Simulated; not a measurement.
# O2KCr, B3LYP: a self-consistent calculation at fixed positions

Program: an electronic-structure code (development build), plane waves with its own PAW datasets. The cell is a known structure type with other elements put in, at an estimated volume. It was generated, and needn't be a real material.

## Input

Lengths are in Å, energies in eV and positions fractional. Keys for the starting density, mixing and convergence are left out.

```yaml
crystal:
  lattice:
    - [3.189891, 0.0, 0.0]
    - [-1.594945, 2.762527, 0.0]
    - [0.0, -1.841682, 6.218727]
  atoms:
    - { symbol: O, position: [0.276, 0.552, 0.828] }
    - { symbol: O, position: [0.724, 0.448, 0.172] }
    - { symbol: K, position: [0.5, 0.0, 0.5] }
    - { symbol: Cr, position: [0.0, 0.0, 0.0] }
kpoints:
  mp_grid: { grid: [4, 4, 2], shift: [0, 0, 0] }
magnetization:
  spin_polarized: false
scf:
  occupations: { method: fermi_dirac }
hamiltonian:
  pseudopotentials: { kind: paw }
  xc: b3lyp
basis:
  ecutwfc: 420
```

## Result

The hybrid ran on the mesh above. Its free energy and density were then corrected to a 7×7×3 mesh, by adding the change that a BLYP run showed between the two meshes.

- Free energy: -6065.7867 eV per cell, -1516.4467 eV per atom (its zero depends on the PAW datasets)
- Valence electrons: 35
- k-points at the start of the run: 14
- Spin: not polarised

Electrons near each atom are the smooth valence density's integral over a sphere (radii in Å: O 0.95, K 1.40, Cr 1.40). The spheres may overlap, only waves up to 11 Å⁻¹ are summed, and the values aren't ionic charges.

| Atom | Electrons |
|---|---|
| O 1 | 5.65 |
| O 2 | 5.65 |
| K 3 | 7.91 |
| Cr 4 | 13.26 |

Long-wave Fourier components of the smooth valence density, as its integral over the cell times exp(-iG·r), in electrons:

| h k l | d, Å | Re | Im |
|---|---|---|---|
| 0 0 1 | 6.219 | 10.3 | 0.00 |
| 0 0 2 | 3.109 | 9.36 | 0.00 |
| 0 1 -1 | 2.733 | 2.63 | 0.00 |
| 1 -1 0 | 2.733 | 2.61 | 0.00 |
| 1 0 0 | 2.733 | 2.61 | 0.00 |
| 0 1 0 | 2.649 | 5.12 | 0.00 |
| 1 0 -1 | 2.649 | 5.05 | 0.00 |
| 1 -1 1 | 2.649 | 5.05 | 0.00 |
| 1 -1 -1 | 2.377 | 17.7 | 0.00 |
| 0 1 -2 | 2.377 | 17.6 | 0.00 |
| 1 0 1 | 2.377 | 17.7 | 0.00 |
| 1 -1 2 | 2.220 | -1.18 | 0.00 |
| 1 0 -2 | 2.220 | -1.18 | 0.00 |
| 0 1 1 | 2.220 | -1.04 | 0.00 |

A later search on this cell and these settings reached a state 60 meV per atom lower, so the state above isn't the ground state.
